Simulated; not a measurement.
# Tl6I2O2, r2SCAN: a self-consistent calculation at fixed positions

Program: an electronic-structure code (development build), plane waves with its own PAW datasets. The cell is a known structure type with other elements put in, at an estimated volume, with no exact symmetry. It was generated, and needn't be a real material.

## Input

Lengths are in Å, energies in eV and positions fractional. Keys for the starting density, mixing and convergence are left out.

```yaml
crystal:
  lattice:
    - [3.66608921, 6.18693222, 0.00052063]
    - [-3.52608148, 6.1060988, 0.00034942]
    - [0.00015318, 0.00044754, 6.44311195]
  atoms:
    - { symbol: Tl, position: [0.137716, 0.192964, 0.232619] }
    - { symbol: Tl, position: [0.806569, 0.394934, 0.755049] }
    - { symbol: Tl, position: [0.712678, 0.142544, 0.267941] }
    - { symbol: Tl, position: [0.881447, 0.856946, 0.739313] }
    - { symbol: Tl, position: [0.182237, 0.669466, 0.257367] }
    - { symbol: Tl, position: [0.325753, 0.874054, 0.704879] }
    - { symbol: I, position: [0.661701, 0.71051, 0.237151] }
    - { symbol: I, position: [0.335208, 0.36452, 0.782936] }
    - { symbol: O, position: [0.970589, 0.994362, 0.991477] }
    - { symbol: O, position: [0.976978, 0.97943, 0.50887] }
kpoints:
  mp_grid: { grid: [3, 3, 3], shift: [0.5, 0.0, 0.5] }
magnetization:
  spin_polarized: false
scf:
  occupations: { method: fermi_dirac }
  lower_state_search: "off"
hamiltonian:
  pseudopotentials: { kind: paw }
  xc: r2scan
basis:
  ecutwfc: 500
```

## Result

- Free energy: -84944.9662 eV per cell, -8494.4966 eV per atom (its zero depends on the PAW datasets)
- Energy extrapolated to zero smearing: -84944.9636 eV per cell
- Valence electrons: 124
- k-points at the start of the run: 14
- Spin: not polarised

Electrons near each atom are the smooth valence density's integral over a sphere (radii in Å: Tl 1.40, I 1.40, O 0.95). The spheres may overlap, only waves up to 11 Å⁻¹ are summed, and the values aren't ionic charges.

| Atom | Electrons |
|---|---|
| Tl 1 | 11.16 |
| Tl 2 | 11.14 |
| Tl 3 | 11.28 |
| Tl 4 | 11.54 |
| Tl 5 | 11.19 |
| Tl 6 | 11.17 |
| I 7 | 15.09 |
| I 8 | 15.09 |
| O 9 | 5.57 |
| O 10 | 5.68 |

Long-wave Fourier components of the smooth valence density, as its integral over the cell times exp(-iG·r), in electrons:

| h k l | d, Å | Re | Im |
|---|---|---|---|
| 0 0 1 | 6.443 | 0.29 | 0.07 |
| 1 0 0 | 6.269 | 11.7 | 2.18 |
| 0 1 0 | 6.146 | 9.13 | 4.64 |
| 1 1 0 | 6.145 | 9.82 | 4.39 |
| 1 0 1 | 4.493 | 7.88 | -1.14 |
| 1 0 -1 | 4.493 | -8.62 | 0.28 |
| 0 1 1 | 4.447 | 1.70 | -8.94 |
| 1 1 1 | 4.447 | -10.3 | 4.63 |
| 0 1 -1 | 4.447 | -10.7 | -0.15 |
| 1 1 -1 | 4.447 | 3.21 | -2.53 |
| 1 -1 0 | 3.595 | 18.1 | 5.35 |
| 2 1 0 | 3.595 | 18.6 | 5.32 |
| 1 2 0 | 3.526 | 16.1 | 0.53 |
| 0 0 2 | 3.222 | -54.0 | -1.16 |

This state isn't known to be the ground state.
